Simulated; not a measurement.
# Br2PtAl2, PBE: a self-consistent calculation at fixed positions

Program: an electronic-structure code (development build), plane waves with its own PAW datasets. The cell is a known structure type with other elements put in, then strained and with its atoms displaced. It was generated, and needn't be a real material.

## Input

Lengths are in Å, energies in eV and positions fractional. Keys for the starting density, mixing and convergence are left out.

```yaml
crystal:
  lattice:
    - [0.07009, 4.321431, -0.070029]
    - [4.299223, 0.07009, -0.056649]
    - [2.255722, 2.283611, -5.478805]
  atoms:
    - { symbol: Br, position: [0.375432, 0.395541, 0.231944] }
    - { symbol: Br, position: [0.580945, 0.622002, 0.776797] }
    - { symbol: Pt, position: [0.005156, 0.966828, 0.00653] }
    - { symbol: Al, position: [0.758712, 0.218017, 0.515392] }
    - { symbol: Al, position: [0.241972, 0.725863, 0.484303] }
kpoints:
  mp_grid: { grid: [5, 5, 4], shift: [0.5, 0.0, 0.5] }
magnetization:
  spin_polarized: false
scf:
  occupations: { method: fermi_dirac }
  lower_state_search: "off"
hamiltonian:
  pseudopotentials: { kind: paw }
  xc: pbe
basis:
  ecutwfc: 420
```

## Result

- Free energy: -19159.3217 eV per cell, -3831.8643 eV per atom (its zero depends on the PAW datasets)
- Energy extrapolated to zero smearing: -19159.2693 eV per cell
- Valence electrons: 38
- k-points at the start of the run: 50
- Spin: not polarised

Electrons near each atom are the smooth valence density's integral over a sphere (radii in Å: Br 1.40, Pt 1.40, Al 1.40). The spheres may overlap, only waves up to 11 Å⁻¹ are summed, and the values aren't ionic charges.

| Atom | Electrons |
|---|---|
| Br 1 | 6.26 |
| Br 2 | 6.24 |
| Pt 3 | 16.70 |
| Al 4 | 2.01 |
| Al 5 | 2.00 |

Long-wave Fourier components of the smooth valence density, as its integral over the cell times exp(-iG·r), in electrons:

| h k l | d, Å | Re | Im |
|---|---|---|---|
| 0 0 1 | 5.412 | 13.3 | -0.67 |
| 1 0 1 | 4.055 | 7.35 | -1.64 |
| 0 1 1 | 4.029 | 7.31 | 2.78 |
| 1 0 0 | 3.967 | 7.11 | -1.31 |
| 0 1 0 | 3.959 | 7.01 | 3.12 |
| 1 1 1 | 3.095 | 15.9 | 1.63 |
| 1 -1 0 | 2.998 | 15.2 | -1.38 |
| 1 0 2 | 2.813 | 13.3 | -0.93 |
| 0 1 2 | 2.798 | 12.7 | 0.95 |
| 1 1 2 | 2.736 | 10.6 | 1.02 |
| 0 1 -1 | 2.729 | 12.1 | 2.35 |
| 1 0 -1 | 2.726 | 12.2 | 0.47 |
| 0 0 2 | 2.706 | 5.93 | -0.56 |
| 1 1 0 | 2.640 | 10.6 | 1.80 |

This state isn't known to be the ground state.
